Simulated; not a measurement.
# OsScSr2O6, LDA +U with spin-orbit coupling: a self-consistent calculation at fixed positions

Program: an electronic-structure code (development build), plane waves with its own PAW datasets. The cell is a known structure type with other elements put in, at an estimated volume. It was generated, and needn't be a real material.

## Input

Lengths are in Å, energies in eV and positions fractional. Keys for the starting density, mixing and convergence are left out.

```yaml
crystal:
  lattice:
    - [0.0, 4.0556604, 4.0556604]
    - [4.0556604, 0.0, 4.0556604]
    - [4.0556604, 4.0556604, 0.0]
  atoms:
    - { symbol: Os, position: [0.0, 0.0, 0.0] }
    - { symbol: Sc, position: [0.5, 0.5, 0.5] }
    - { symbol: Sr, position: [0.25, 0.25, 0.25] }
    - { symbol: Sr, position: [0.75, 0.75, 0.75] }
    - { symbol: O, position: [0.761363106, 0.238636894, 0.238636894] }
    - { symbol: O, position: [0.238636894, 0.761363106, 0.761363106] }
    - { symbol: O, position: [0.238636894, 0.761363106, 0.238636894] }
    - { symbol: O, position: [0.761363106, 0.238636894, 0.761363106] }
    - { symbol: O, position: [0.238636894, 0.238636894, 0.761363106] }
    - { symbol: O, position: [0.761363106, 0.761363106, 0.238636894] }
kpoints:
  mp_grid: { grid: [4, 4, 4], shift: [0.0, 0.0, 0.0] }
magnetization:
  noncollinear: true
  spin_orbit: true
scf:
  occupations: { method: gaussian, width: 0.0771 }
hamiltonian:
  pseudopotentials: { kind: paw_fr }
  xc: lda
  hubbard:
    projectors: all-electron-ortho-atomic
    sites: [{ species: Os, l: d, u: 2.74, j: 0.49 }]
basis:
  ecutwfc: 420
```

## Result

- Free energy: -23465.6057 eV per cell, -2346.5606 eV per atom (its zero depends on the PAW datasets)
- Energy extrapolated to zero smearing: -23465.6025 eV per cell
- Valence electrons: 83
- k-points at the start of the run: 8
- Spin: spinor wavefunctions, with every site's spin moment under 0.01 μB

Electrons near each atom are the smooth valence density's integral over a sphere (radii in Å: Os 1.40, Sc 1.40, Sr 1.40, O 0.95). The spheres may overlap, only waves up to 11 Å⁻¹ are summed, and the values aren't ionic charges.

| Atom | Electrons |
|---|---|
| Os 1 | 15.80 |
| Sc 2 | 10.04 |
| Sr 3 | 7.99 |
| Sr 4 | 7.99 |
| O 5 | 5.69 |
| O 6 | 5.69 |
| O 7 | 5.69 |
| O 8 | 5.69 |
| O 9 | 5.69 |
| O 10 | 5.69 |

Eigenvalues of the Hubbard occupation matrices (spin and orbital together):

- Os 1 5d: 0.40 0.40 0.43 0.43 0.43 0.43 0.85 0.85 0.85 0.85

Long-wave Fourier components of the smooth valence density, as the integral over the cell of the density times exp(-iG·r), in electrons:

| h k l | d, Å | Re | Im |
|---|---|---|---|
| 0 0 1 | 4.683 | 6.11 | 0.00 |
| 0 1 0 | 4.683 | 6.11 | 0.00 |
| 1 0 0 | 4.683 | 6.11 | 0.00 |
| 1 1 1 | 4.683 | 6.11 | 0.00 |
| 0 1 1 | 4.056 | 17.1 | 0.00 |
| 1 0 1 | 4.056 | 17.1 | 0.00 |
| 1 1 0 | 4.056 | 17.1 | 0.00 |
| 0 1 -1 | 2.868 | 14.7 | 0.00 |
| 1 0 -1 | 2.868 | 14.7 | 0.00 |
| 1 1 2 | 2.868 | 14.7 | 0.00 |
| 1 2 1 | 2.868 | 14.7 | 0.00 |
| 1 -1 0 | 2.868 | 14.7 | 0.00 |
| 2 1 1 | 2.868 | 14.7 | 0.00 |
| 0 1 2 | 2.446 | 1.30 | 0.00 |

A later search on this cell and these settings reached a lower state, so the state above isn't the ground state.
